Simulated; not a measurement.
# P8Si4, PBE: a self-consistent calculation at fixed positions

Program: an electronic-structure code (development build), plane waves with its own PAW datasets. The cell is a crystal's, with a point defect. It was generated, and needn't be a real material.

## Input

Lengths are in Å, energies in eV and positions fractional. Keys for the starting density, mixing and convergence are left out.

```yaml
crystal:
  lattice:
    - [5.980548, -0.099951, -0.097666]
    - [-0.099951, 5.619713, 0.063372]
    - [-0.097666, 0.063372, 5.761712]
  atoms:
    - { symbol: P, position: [0.009398, 0.99346, 0.980451] }
    - { symbol: Si, position: [0.46243, 0.005869, 0.506827] }
    - { symbol: Si, position: [0.486912, 0.464626, 0.984498] }
    - { symbol: Si, position: [0.016077, 0.506147, 0.529064] }
    - { symbol: P, position: [0.390812, 0.356817, 0.386619] }
    - { symbol: P, position: [0.116003, 0.660614, 0.84568] }
    - { symbol: P, position: [0.880366, 0.136387, 0.61948] }
    - { symbol: P, position: [0.595565, 0.898138, 0.108393] }
    - { symbol: P, position: [0.631576, 0.610318, 0.616996] }
    - { symbol: P, position: [0.870986, 0.382105, 0.121166] }
    - { symbol: P, position: [0.102424, 0.905399, 0.371472] }
    - { symbol: Si, position: [0.370175, 0.116643, 0.878878] }
kpoints:
  mp_grid: { grid: [3, 3, 3], shift: [0.5, 0.0, 0.0] }
magnetization:
  spin_polarized: false
scf:
  occupations: { method: fermi_dirac }
  lower_state_search: "off"
hamiltonian:
  pseudopotentials: { kind: paw }
  xc: pbe
basis:
  ecutwfc: 420
```

## Result

- Free energy: -8585.8462 eV per cell, -715.4872 eV per atom (its zero depends on the PAW datasets)
- Energy extrapolated to zero smearing: -8585.8016 eV per cell
- Valence electrons: 56
- k-points at the start of the run: 14
- Spin: not polarised

Electrons near each atom are the smooth valence density's integral over a sphere (radii in Å: P 1.39, Si 1.40). The spheres may overlap, only waves up to 11 Å⁻¹ are summed, and the values aren't ionic charges.

| Atom | Electrons |
|---|---|
| P 1 | 4.95 |
| Si 2 | 3.78 |
| Si 3 | 3.60 |
| Si 4 | 3.80 |
| P 5 | 4.72 |
| P 6 | 4.84 |
| P 7 | 4.63 |
| P 8 | 4.51 |
| P 9 | 4.53 |
| P 10 | 4.35 |
| P 11 | 4.65 |
| Si 12 | 3.86 |

Long-wave Fourier components of the smooth valence density, as its integral over the cell times exp(-iG·r), in electrons:

| h k l | d, Å | Re | Im |
|---|---|---|---|
| 1 0 0 | 5.975 | 1.59 | -0.41 |
| 0 0 1 | 5.758 | -0.21 | 1.35 |
| 0 1 0 | 5.616 | 1.65 | -0.73 |
| 1 0 -1 | 4.216 | 0.60 | -0.77 |
| 1 -1 0 | 4.163 | 0.75 | -2.18 |
| 1 0 1 | 4.080 | 0.59 | 1.81 |
| 0 1 1 | 4.064 | -0.06 | -0.27 |
| 1 1 0 | 4.025 | 2.04 | -0.32 |
| 0 1 -1 | 3.978 | 2.59 | 1.85 |
| 1 -1 -1 | 3.438 | -0.41 | 0.72 |
| 1 -1 1 | 3.314 | -1.09 | 0.18 |
| 1 1 -1 | 3.309 | 0.78 | -0.64 |
| 1 1 1 | 3.289 | 0.11 | 0.95 |
| 2 0 0 | 2.988 | 6.26 | -0.26 |

This state isn't known to be the ground state.
